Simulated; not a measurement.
# YbGe2Al2, PBE: a self-consistent calculation at fixed positions

Program: an electronic-structure code (development build), plane waves with its own PAW datasets. The cell is strained, with displaced atoms. It was generated, and needn't be a real material.

## Input

Lengths are in Å, energies in eV and positions fractional. Keys for the starting density, mixing and convergence are left out.

```yaml
crystal:
  lattice:
    - [2.149561, 3.743249, 0.019526]
    - [-2.077855, 3.701849, 0.059367]
    - [-0.067261, 0.076898, 7.287154]
  atoms:
    - { symbol: Yb, position: [0.011189, 0.035019, 0.999484] }
    - { symbol: Ge, position: [0.345941, 0.332557, 0.723122] }
    - { symbol: Ge, position: [0.667301, 0.663822, 0.262896] }
    - { symbol: Al, position: [0.330764, 0.337519, 0.350261] }
    - { symbol: Al, position: [0.645276, 0.672087, 0.644389] }
kpoints:
  mp_grid: { grid: [5, 5, 3], shift: [0.5, 0.5, 0.0] }
magnetization:
  spin_polarized: false
scf:
  occupations: { method: fermi_dirac }
  lower_state_search: "off"
hamiltonian:
  pseudopotentials: { kind: paw }
  xc: pbe
basis:
  ecutwfc: 420
```

## Result

- Free energy: -23461.7124 eV per cell, -4692.3425 eV per atom (its zero depends on the PAW datasets)
- Energy extrapolated to zero smearing: -23461.6674 eV per cell
- Valence electrons: 58
- k-points at the start of the run: 38
- Spin: not polarised

Electrons near each atom are the smooth valence density's integral over a sphere (radii in Å: Yb 1.40, Ge 1.40, Al 1.40). The spheres may overlap, only waves up to 11 Å⁻¹ are summed, and the values aren't ionic charges.

| Atom | Electrons |
|---|---|
| Yb 1 | 22.00 |
| Ge 2 | 13.13 |
| Ge 3 | 13.12 |
| Al 4 | 2.06 |
| Al 5 | 2.05 |

Long-wave Fourier components of the smooth valence density, as its integral over the cell times exp(-iG·r), in electrons:

| h k l | d, Å | Re | Im |
|---|---|---|---|
| 0 0 1 | 7.285 | 16.1 | -0.12 |
| 1 1 0 | 3.721 | 6.64 | -5.00 |
| 1 0 0 | 3.707 | 5.65 | -0.88 |
| 0 1 0 | 3.644 | 5.93 | -4.08 |
| 0 0 2 | 3.643 | -3.14 | -1.74 |
| 1 1 1 | 3.343 | 1.11 | -5.11 |
| 1 0 -1 | 3.312 | 2.84 | 0.16 |
| 1 0 1 | 3.296 | 35.3 | -1.16 |
| 0 1 1 | 3.295 | 35.1 | -2.68 |
| 1 1 -1 | 3.286 | 35.1 | -6.46 |
| 0 1 -1 | 3.225 | 1.88 | -3.33 |
| 1 1 2 | 2.631 | 26.2 | -3.58 |
| 0 1 2 | 2.612 | 20.0 | -2.68 |
| 1 0 -2 | 2.606 | 27.5 | -2.84 |

This state isn't known to be the ground state.
